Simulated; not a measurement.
# O6B2La2HgAg2I4, PBE: a self-consistent calculation at fixed positions

Program: an electronic-structure code (development build), plane waves with its own PAW datasets. The cell is a stack of two films. It was generated, and needn't be a real material.

## Input

Lengths are in Å, energies in eV and positions fractional. Keys for the starting density, mixing and convergence are left out.

```yaml
crystal:
  lattice:
    - [5.679183, 0.224757, 0.048529]
    - [-0.251466, -6.354028, 0.077245]
    - [0.094695, -0.134719, 11.527197]
  atoms:
    - { symbol: O, position: [0.755531, 0.205485, 0.147377] }
    - { symbol: O, position: [0.255816, 0.483212, 0.171581] }
    - { symbol: B, position: [0.76241, 0.031587, 0.080635] }
    - { symbol: B, position: [0.271757, 0.64146, 0.24191] }
    - { symbol: La, position: [0.775368, 0.575163, 0.114968] }
    - { symbol: La, position: [0.260218, 0.08952, 0.201408] }
    - { symbol: O, position: [0.529862, 0.936539, 0.0463] }
    - { symbol: O, position: [0.028669, 0.749541, 0.263722] }
    - { symbol: O, position: [0.483212, 0.734457, 0.266252] }
    - { symbol: O, position: [0.988647, 0.938305, 0.050525] }
    - { symbol: Hg, position: [0.386999, 0.401167, 0.891831] }
    - { symbol: Ag, position: [0.924118, 0.899472, 0.894205] }
    - { symbol: Ag, position: [0.912129, 0.405597, 0.585448] }
    - { symbol: I, position: [0.611272, 0.679038, 0.441602] }
    - { symbol: I, position: [0.168272, 0.125488, 0.438031] }
    - { symbol: I, position: [0.633288, 0.14399, 0.729668] }
    - { symbol: I, position: [0.195113, 0.672658, 0.72821] }
kpoints:
  mp_grid: { grid: [3, 3, 2], shift: [0.0, 0.5, 0.5] }
magnetization:
  spin_polarized: false
scf:
  occupations: { method: fermi_dirac }
  lower_state_search: "off"
hamiltonian:
  pseudopotentials: { kind: paw }
  xc: pbe
basis:
  ecutwfc: 420
```

## Result

- Free energy: -75271.8215 eV per cell, -4427.7542 eV per atom (its zero depends on the PAW datasets)
- Energy extrapolated to zero smearing: -75271.7425 eV per cell
- Valence electrons: 190
- k-points at the start of the run: 9
- Spin: not polarised

Electrons near each atom are the smooth valence density's integral over a sphere (radii in Å: O 0.95, B 1.15, La 1.40, Hg 1.40, Ag 1.40, I 1.40). The spheres may overlap, only waves up to 11 Å⁻¹ are summed, and the values aren't ionic charges.

| Atom | Electrons |
|---|---|
| O 1 | 5.85 |
| O 2 | 5.88 |
| B 3 | 4.68 |
| B 4 | 5.18 |
| La 5 | 8.09 |
| La 6 | 8.19 |
| O 7 | 5.69 |
| O 8 | 5.65 |
| O 9 | 5.87 |
| O 10 | 5.85 |
| Hg 11 | 18.55 |
| Ag 12 | 18.29 |
| Ag 13 | 17.93 |
| I 14 | 14.99 |
| I 15 | 15.19 |
| I 16 | 15.08 |
| I 17 | 15.07 |

Long-wave Fourier components of the smooth valence density, as its integral over the cell times exp(-iG·r), in electrons:

| h k l | d, Å | Re | Im |
|---|---|---|---|
| 0 0 1 | 11.523 | 8.60 | 7.58 |
| 0 1 0 | 6.338 | -1.99 | 4.79 |
| 0 0 2 | 5.762 | -4.15 | 1.96 |
| 1 0 0 | 5.665 | 7.88 | -1.40 |
| 0 1 1 | 5.612 | 26.4 | -1.58 |
| 0 1 -1 | 5.496 | 2.77 | 13.0 |
| 1 0 1 | 5.121 | -11.3 | 4.72 |
| 1 0 -1 | 5.048 | 0.16 | -3.76 |
| 1 -1 0 | 4.401 | 12.9 | 2.10 |
| 0 1 2 | 4.317 | -9.68 | 4.81 |
| 0 1 -2 | 4.211 | 15.1 | -18.0 |
| 1 -1 -1 | 4.115 | 18.5 | 18.4 |
| 1 -1 1 | 4.107 | 17.1 | -24.0 |
| 1 0 2 | 4.077 | 25.2 | 4.17 |

This state isn't known to be the ground state.
